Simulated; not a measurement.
# Sn4Se4, r2SCAN: a self-consistent calculation at fixed positions

Program: an electronic-structure code (development build), plane waves with its own PAW datasets. The cell is strained, with displaced atoms. It was generated, and needn't be a real material.

## Input

Lengths are in Å, energies in eV and positions fractional. Keys for the starting density, mixing and convergence are left out.

```yaml
crystal:
  lattice:
    - [4.544694, 0.07683, 0.1349]
    - [0.199309, 12.055849, 0.210494]
    - [0.126733, 0.076229, 4.347708]
  atoms:
    - { symbol: Sn, position: [0.079535, 0.102887, 0.198298] }
    - { symbol: Sn, position: [0.832654, 0.905628, 0.81719] }
    - { symbol: Sn, position: [0.628369, 0.38107, 0.714183] }
    - { symbol: Sn, position: [0.40005, 0.60643, 0.218951] }
    - { symbol: Se, position: [0.43285, 0.859404, 0.219572] }
    - { symbol: Se, position: [0.5115, 0.139489, 0.749559] }
    - { symbol: Se, position: [0.918024, 0.635991, 0.764236] }
    - { symbol: Se, position: [0.054205, 0.337361, 0.146074] }
kpoints:
  mp_grid: { grid: [4, 2, 4], shift: [0.5, 0.5, 0.0] }
magnetization:
  spin_polarized: false
scf:
  occupations: { method: fermi_dirac }
  lower_state_search: "off"
hamiltonian:
  pseudopotentials: { kind: paw }
  xc: r2scan
basis:
  ecutwfc: 500
```

## Result

- Free energy: -46069.3711 eV per cell, -5758.6714 eV per atom (its zero depends on the PAW datasets)
- Energy extrapolated to zero smearing: -46069.3687 eV per cell
- Valence electrons: 120
- k-points at the start of the run: 16
- Spin: not polarised

Electrons near each atom are the smooth valence density's integral over a sphere (radii in Å: Sn 1.40, Se 1.40). The spheres may overlap, only waves up to 11 Å⁻¹ are summed, and the values aren't ionic charges.

| Atom | Electrons |
|---|---|
| Sn 1 | 12.01 |
| Sn 2 | 12.06 |
| Sn 3 | 11.95 |
| Sn 4 | 11.91 |
| Se 5 | 15.00 |
| Se 6 | 14.95 |
| Se 7 | 14.87 |
| Se 8 | 14.94 |

Long-wave Fourier components of the smooth valence density, as its integral over the cell times exp(-iG·r), in electrons:

| h k l | d, Å | Re | Im |
|---|---|---|---|
| 0 1 0 | 12.046 | 2.96 | -2.82 |
| 0 2 0 | 6.023 | -2.61 | -1.60 |
| 1 0 0 | 4.537 | -2.54 | 3.17 |
| 0 0 1 | 4.340 | 18.8 | 2.50 |
| 1 1 0 | 4.291 | -9.55 | -5.97 |
| 1 -1 0 | 4.202 | -3.77 | 1.96 |
| 0 1 1 | 4.128 | 5.93 | -3.13 |
| 0 1 -1 | 4.040 | -0.35 | 1.52 |
| 0 3 0 | 4.015 | 5.75 | 7.44 |
| 1 2 0 | 3.681 | -9.08 | 0.96 |
| 0 2 1 | 3.579 | 8.48 | 6.81 |
| 1 -2 0 | 3.570 | 7.78 | 4.78 |
| 0 2 -1 | 3.466 | -11.5 | 2.38 |
| 1 0 1 | 3.231 | -26.0 | -5.37 |

This state isn't known to be the ground state.
